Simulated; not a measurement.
# Tl2Se6NaZr, a composed functional: a self-consistent calculation at fixed positions

Program: an electronic-structure code (development build), plane waves with its own PAW datasets. The cell is a known structure type with other elements put in, at an estimated volume. It was generated, and needn't be a real material.

## Input

Lengths are in Å, energies in eV and positions fractional. Keys for the starting density, mixing and convergence are left out.

```yaml
crystal:
  lattice:
    - [0.0, 5.10899, 5.10899]
    - [5.10899, 0.0, 5.10899]
    - [5.10899, 5.10899, 0.0]
  atoms:
    - { symbol: Tl, position: [0.25, 0.25, 0.25] }
    - { symbol: Tl, position: [0.75, 0.75, 0.75] }
    - { symbol: Se, position: [0.765, 0.235, 0.235] }
    - { symbol: Se, position: [0.235, 0.765, 0.235] }
    - { symbol: Se, position: [0.235, 0.765, 0.765] }
    - { symbol: Se, position: [0.765, 0.235, 0.765] }
    - { symbol: Se, position: [0.235, 0.235, 0.765] }
    - { symbol: Se, position: [0.765, 0.765, 0.235] }
    - { symbol: Na, position: [0.5, 0.5, 0.5] }
    - { symbol: Zr, position: [0.0, 0.0, 0.0] }
kpoints:
  mp_grid: { grid: [3, 3, 3], shift: [0.0, 0.0, 0.0] }
magnetization:
  spin_polarized: false
scf:
  occupations: { method: cold, width: 0.2916 }
  lower_state_search: "off"
hamiltonian:
  pseudopotentials: { kind: paw }
  xc: { exchange: { rpw86: 0.68, rpbe: 0.32 }, correlation: pbesol }
basis:
  ecutwfc: 420
```

## Result

- Free energy: -61760.8239 eV per cell, -6176.0824 eV per atom (its zero depends on the PAW datasets)
- Energy extrapolated to zero smearing: -61760.8101 eV per cell
- Valence electrons: 143
- k-points at the start of the run: 4
- Spin: not polarised

Electrons near each atom are the smooth valence density's integral over a sphere (radii in Å: Tl 1.40, Se 1.40, Na 1.40, Zr 1.40). The spheres may overlap, only waves up to 11 Å⁻¹ are summed, and the values aren't ionic charges.

| Atom | Electrons |
|---|---|
| Tl 1 | 11.13 |
| Tl 2 | 11.13 |
| Se 3 | 14.97 |
| Se 4 | 14.97 |
| Se 5 | 14.97 |
| Se 6 | 14.97 |
| Se 7 | 14.97 |
| Se 8 | 14.97 |
| Na 9 | 8.54 |
| Zr 10 | 10.82 |

Long-wave Fourier components of the smooth valence density, as its integral over the cell times exp(-iG·r), in electrons:

| h k l | d, Å | Re | Im |
|---|---|---|---|
| 0 0 1 | 5.899 | 9.66 | 0.00 |
| 0 1 0 | 5.899 | 9.66 | 0.00 |
| 1 0 0 | 5.899 | 9.66 | 0.00 |
| 1 1 1 | 5.899 | 9.66 | 0.00 |
| 0 1 1 | 5.109 | 24.9 | 0.00 |
| 1 0 1 | 5.109 | 24.9 | 0.00 |
| 1 1 0 | 5.109 | 24.9 | 0.00 |
| 0 1 -1 | 3.613 | 7.31 | 0.00 |
| 1 0 -1 | 3.613 | 7.31 | 0.00 |
| 1 1 2 | 3.613 | 7.31 | 0.00 |
| 1 -1 0 | 3.613 | 7.31 | 0.00 |
| 1 2 1 | 3.613 | 7.31 | 0.00 |
| 2 1 1 | 3.613 | 7.31 | 0.00 |
| 0 1 2 | 3.081 | -2.59 | 0.00 |

This state isn't known to be the ground state.
